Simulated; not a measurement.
# Ag4Y2In, PBE: a self-consistent calculation at fixed positions

Program: an electronic-structure code (development build), plane waves with its own PAW datasets. The cell is a crystal's, with a point defect. It was generated, and needn't be a real material.

## Input

Lengths are in Å, energies in eV and positions fractional. Keys for the starting density, mixing and convergence are left out.

```yaml
crystal:
  lattice:
    - [-3.421116, -0.019414, 3.585229]
    - [3.302114, -0.076827, 3.466227]
    - [-0.057414, 7.062581, -0.096241]
  atoms:
    - { symbol: Ag, position: [0.993846, 0.49173, 0.242222] }
    - { symbol: Ag, position: [0.55208, 0.998396, 0.748651] }
    - { symbol: Ag, position: [0.963175, 0.526931, 0.757105] }
    - { symbol: Ag, position: [0.490266, 0.976037, 0.236433] }
    - { symbol: "Y", position: [0.97574, 0.952785, 0.50462] }
    - { symbol: "Y", position: [0.447982, 0.4855, 0.985456] }
    - { symbol: In, position: [0.513876, 0.524677, 0.504872] }
kpoints:
  mp_grid: { grid: [4, 4, 3], shift: [0.5, 0.0, 0.5] }
magnetization:
  spin_polarized: false
scf:
  occupations: { method: fermi_dirac }
  lower_state_search: "off"
hamiltonian:
  pseudopotentials: { kind: paw }
  xc: pbe
basis:
  ecutwfc: 420
```

## Result

- Free energy: -43657.7092 eV per cell, -6236.8156 eV per atom (its zero depends on the PAW datasets)
- Energy extrapolated to zero smearing: -43657.6363 eV per cell
- Valence electrons: 111
- k-points at the start of the run: 24
- Spin: not polarised

Electrons near each atom are the smooth valence density's integral over a sphere (radii in Å: Ag 1.40, Y 1.40, In 1.40). The spheres may overlap, only waves up to 11 Å⁻¹ are summed, and the values aren't ionic charges.

| Atom | Electrons |
|---|---|
| Ag 1 | 18.06 |
| Ag 2 | 18.15 |
| Ag 3 | 18.13 |
| Ag 4 | 18.06 |
| Y 5 | 8.90 |
| Y 6 | 8.86 |
| In 7 | 11.50 |

Long-wave Fourier components of the smooth valence density, as its integral over the cell times exp(-iG·r), in electrons:

| h k l | d, Å | Re | Im |
|---|---|---|---|
| 0 0 1 | 7.060 | -8.58 | 1.54 |
| 1 0 0 | 4.950 | -9.50 | 8.11 |
| 0 1 0 | 4.780 | -10.3 | 7.61 |
| 1 0 -1 | 4.066 | 4.73 | -3.66 |
| 1 0 1 | 4.040 | -12.2 | -4.36 |
| 0 1 -1 | 4.017 | -3.09 | -3.51 |
| 0 1 1 | 3.902 | -5.38 | -4.03 |
| 0 0 2 | 3.530 | -34.9 | -2.52 |
| 1 1 0 | 3.523 | -35.4 | 2.49 |
| 1 -1 0 | 3.360 | -32.7 | 1.69 |
| 1 1 -1 | 3.188 | -2.31 | 0.21 |
| 1 1 1 | 3.118 | -17.0 | 2.48 |
| 1 -1 1 | 3.054 | -7.82 | 3.84 |
| 1 -1 -1 | 3.014 | -11.6 | -1.19 |

This state isn't known to be the ground state.
